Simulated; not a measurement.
# Zn2AlCuSe4, PBE with spin-orbit coupling: a self-consistent calculation at fixed positions

Program: an electronic-structure code (development build), plane waves with its own PAW datasets. The cell is a known structure type with other elements put in, then strained and with its atoms displaced. It was generated, and needn't be a real material.

## Input

Lengths are in Å, energies in eV and positions fractional. Keys for the starting density, mixing and convergence are left out.

```yaml
crystal:
  lattice:
    - [-0.061401, 5.498716, -0.216358]
    - [5.336409, -0.061401, -0.025155]
    - [2.662335, 2.932233, -5.521404]
  atoms:
    - { symbol: Zn, position: [0.811884, 0.247659, 0.465845] }
    - { symbol: Zn, position: [0.227091, 0.722005, 0.505386] }
    - { symbol: Al, position: [0.938859, 0.953387, 0.022351] }
    - { symbol: Cu, position: [0.5345, 0.50732, 0.985081], spin: 1, spin_axis: [0.39181, 0.43153, -0.81257] }
    - { symbol: Se, position: [0.557562, 0.634403, 0.279289] }
    - { symbol: Se, position: [0.355792, 0.898795, 0.753509] }
    - { symbol: Se, position: [0.099133, 0.093885, 0.303295] }
    - { symbol: Se, position: [0.840863, 0.357769, 0.774547] }
kpoints:
  mp_grid: { grid: [4, 4, 4], shift: [0.5, 0.5, 0.0] }
magnetization:
  noncollinear: true
  spin_orbit: true
scf:
  occupations: { method: fermi_dirac }
hamiltonian:
  pseudopotentials: { kind: paw_fr }
  xc: pbe
basis:
  ecutwfc: 420
```

## Result

- Free energy: -35678.0773 eV per cell, -4459.7597 eV per atom (its zero depends on the PAW datasets)
- Energy extrapolated to zero smearing: -35678.0772 eV per cell
- Valence electrons: 110
- k-points at the start of the run: 64
- Spin: spinor wavefunctions, with every site's spin moment under 0.01 μB

Electrons near each atom are the smooth valence density's integral over a sphere (radii in Å: Zn 1.40, Al 1.40, Cu 1.40, Se 1.40). The spheres may overlap, only waves up to 11 Å⁻¹ are summed, and the values aren't ionic charges.

| Atom | Electrons |
|---|---|
| Zn 1 | 12.09 |
| Zn 2 | 12.16 |
| Al 3 | 2.51 |
| Cu 4 | 18.90 |
| Se 5 | 15.69 |
| Se 6 | 15.23 |
| Se 7 | 15.75 |
| Se 8 | 15.60 |

Long-wave Fourier components of the smooth valence density, as its integral over the cell times exp(-iG·r), in electrons:

| h k l | d, Å | Re | Im |
|---|---|---|---|
| 0 0 1 | 5.388 | -6.45 | 0.42 |
| 1 0 1 | 5.052 | -22.1 | 6.82 |
| 0 1 1 | 4.802 | -14.2 | -0.88 |
| 0 1 0 | 4.761 | -12.4 | 1.13 |
| 1 0 0 | 4.739 | -12.6 | 1.12 |
| 1 -1 0 | 3.869 | -2.18 | 2.12 |
| 1 1 1 | 3.781 | -1.73 | -4.38 |
| 1 -1 1 | 3.217 | 34.3 | -47.5 |
| 1 1 2 | 3.189 | 36.7 | 46.6 |
| 1 0 2 | 3.120 | -10.0 | 5.18 |
| 1 -1 -1 | 3.074 | 13.9 | 32.0 |
| 1 1 0 | 3.008 | 41.1 | -45.7 |
| 0 1 2 | 2.994 | -10.7 | -1.12 |
| 0 1 -1 | 2.965 | -17.3 | 1.04 |

This state isn't known to be the ground state.
